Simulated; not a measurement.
# HoSeAg2, a composed functional: a self-consistent calculation at fixed positions

Program: an electronic-structure code (development build), plane waves with its own PAW datasets. The cell is a known structure type with other elements put in, then strained and with its atoms displaced. It was generated, and needn't be a real material.

## Input

Lengths are in Å, energies in eV and positions fractional. Keys for the starting density, mixing and convergence are left out.

```yaml
crystal:
  lattice:
    - [0.05595, 3.373018, 3.332713]
    - [3.378007, 0.043103, 3.345559]
    - [3.479634, 3.487491, -0.058523]
  atoms:
    - { symbol: Ho, position: [0.024704, 0.037735, 0.924741] }
    - { symbol: Se, position: [0.477184, 0.472613, 0.522333] }
    - { symbol: Ag, position: [0.268772, 0.318554, 0.220345] }
    - { symbol: Ag, position: [0.729839, 0.757223, 0.699653] }
kpoints:
  mp_grid: { grid: [5, 5, 5], shift: [0.0, 0.0, 0.5] }
magnetization:
  spin_polarized: false
scf:
  occupations: { method: gaussian, width: 0.293 }
  lower_state_search: standard
hamiltonian:
  pseudopotentials: { kind: paw }
  xc: { exchange: r2scan, correlation: pbesol }
basis:
  ecutwfc: 500
```

## Result

- Free energy: -32048.6880 eV per cell, -8012.1720 eV per atom (its zero depends on the PAW datasets)
- Energy extrapolated to zero smearing: -32048.4520 eV per cell
- Valence electrons: 75
- k-points at the start of the run: 63
- Spin: not polarised

Electrons near each atom are the smooth valence density's integral over a sphere (radii in Å: Ho 1.40, Se 1.40, Ag 1.40). The spheres may overlap, only waves up to 11 Å⁻¹ are summed, and the values aren't ionic charges.

| Atom | Electrons |
|---|---|
| Ho 1 | 19.07 |
| Se 2 | 15.09 |
| Ag 3 | 18.23 |
| Ag 4 | 18.24 |

Long-wave Fourier components of the smooth valence density, as its integral over the cell times exp(-iG·r), in electrons:

| h k l | d, Å | Re | Im |
|---|---|---|---|
| 0 0 1 | 4.022 | -0.23 | 8.62 |
| 1 1 1 | 3.931 | 14.4 | -0.73 |
| 0 1 0 | 3.866 | -2.58 | -4.51 |
| 1 0 0 | 3.847 | -0.49 | -4.24 |
| 1 0 1 | 3.405 | -0.46 | -2.18 |
| 0 1 1 | 3.398 | -0.58 | 3.48 |
| 1 1 0 | 3.368 | -0.72 | 3.97 |
| 1 1 2 | 2.463 | 38.0 | 11.6 |
| 0 1 -1 | 2.420 | 35.9 | -14.4 |
| 1 0 -1 | 2.407 | 38.3 | -9.23 |
| 1 2 1 | 2.377 | 36.7 | -2.44 |
| 2 1 1 | 2.370 | 37.9 | 2.41 |
| 1 -1 0 | 2.352 | 39.9 | 5.54 |
| 1 0 2 | 2.092 | 2.85 | 10.3 |

This state isn't known to be the ground state.
